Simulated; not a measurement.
# HoS2Na, r2SCAN +U with spin-orbit coupling: a self-consistent calculation at fixed positions

Program: an electronic-structure code (development build), plane waves with its own PAW datasets. The cell is a known structure type with other elements put in, at an estimated volume. It was generated, and needn't be a real material.

## Input

Lengths are in Å, energies in eV and positions fractional. Keys for the starting density, mixing and convergence are left out.

```yaml
crystal:
  lattice:
    - [3.895522, 0.0, 0.0]
    - [-1.947761, 1.124542, 6.537041]
    - [1.947761, -3.373627, 0.0]
  atoms:
    - { symbol: Ho, position: [0.0, 0.0, 0.0] }
    - { symbol: S, position: [0.25741, 0.77223, 0.25741] }
    - { symbol: S, position: [0.74259, 0.22777, 0.74259] }
    - { symbol: Na, position: [0.5, 0.5, 0.5] }
kpoints:
  mp_grid: { grid: [5, 3, 5], shift: [0.5, 0.5, 0.5] }
magnetization:
  noncollinear: true
  spin_orbit: true
scf:
  occupations: { method: fermi_dirac }
hamiltonian:
  pseudopotentials: { kind: paw_fr }
  xc: r2scan
  hubbard:
    projectors: all-electron-ortho-atomic
    sites: [{ species: Ho, l: f, u_eff: 2.85 }]
basis:
  ecutwfc: 500
```

## Result

- Free energy: -14614.0634 eV per cell, -3653.5159 eV per atom (its zero depends on the PAW datasets)
- Energy extrapolated to zero smearing: -14614.0596 eV per cell
- Valence electrons: 42
- k-points at the start of the run: 24
- Spin: spinor wavefunctions, with every site's spin moment under 0.01 μB

Electrons near each atom are the smooth valence density's integral over a sphere (radii in Å: Ho 1.40, S 1.32, Na 1.40). The spheres may overlap, only waves up to 11 Å⁻¹ are summed, and the values aren't ionic charges.

| Atom | Electrons |
|---|---|
| Ho 1 | 18.84 |
| S 2 | 5.46 |
| S 3 | 5.46 |
| Na 4 | 8.28 |

Eigenvalues of the Hubbard occupation matrices (spin and orbital together):

- Ho 1 4f: 0.03 0.03 0.07 0.07 1.00 1.00 1.00 1.00 1.00 1.00 1.00 1.00 1.00 1.00

Long-wave Fourier components of the smooth valence density, as its integral over the cell times exp(-iG·r), in electrons:

| h k l | d, Å | Re | Im |
|---|---|---|---|
| 0 1 0 | 6.537 | 11.8 | 0.00 |
| 1 0 0 | 3.325 | 7.09 | 0.00 |
| 1 -1 1 | 3.325 | 7.09 | 0.00 |
| 0 0 1 | 3.325 | 7.09 | 0.00 |
| 0 2 0 | 3.268 | 15.1 | 0.00 |
| 1 -1 0 | 3.190 | 14.8 | 0.00 |
| 0 1 -1 | 3.190 | 14.8 | 0.00 |
| 1 0 1 | 3.190 | 14.8 | 0.00 |
| 0 1 1 | 2.779 | 23.8 | 0.00 |
| 1 1 0 | 2.779 | 23.8 | 0.00 |
| 1 -2 1 | 2.779 | 23.8 | 0.00 |
| 1 1 1 | 2.558 | 4.78 | 0.00 |
| 1 -2 0 | 2.558 | 4.78 | 0.00 |
| 0 2 -1 | 2.558 | 4.78 | 0.00 |

A later search on this cell and these settings reached a state 1173 meV per atom lower, so the state above isn't the ground state. An open f shell has many self-consistent states, and a run often ends in a higher one.
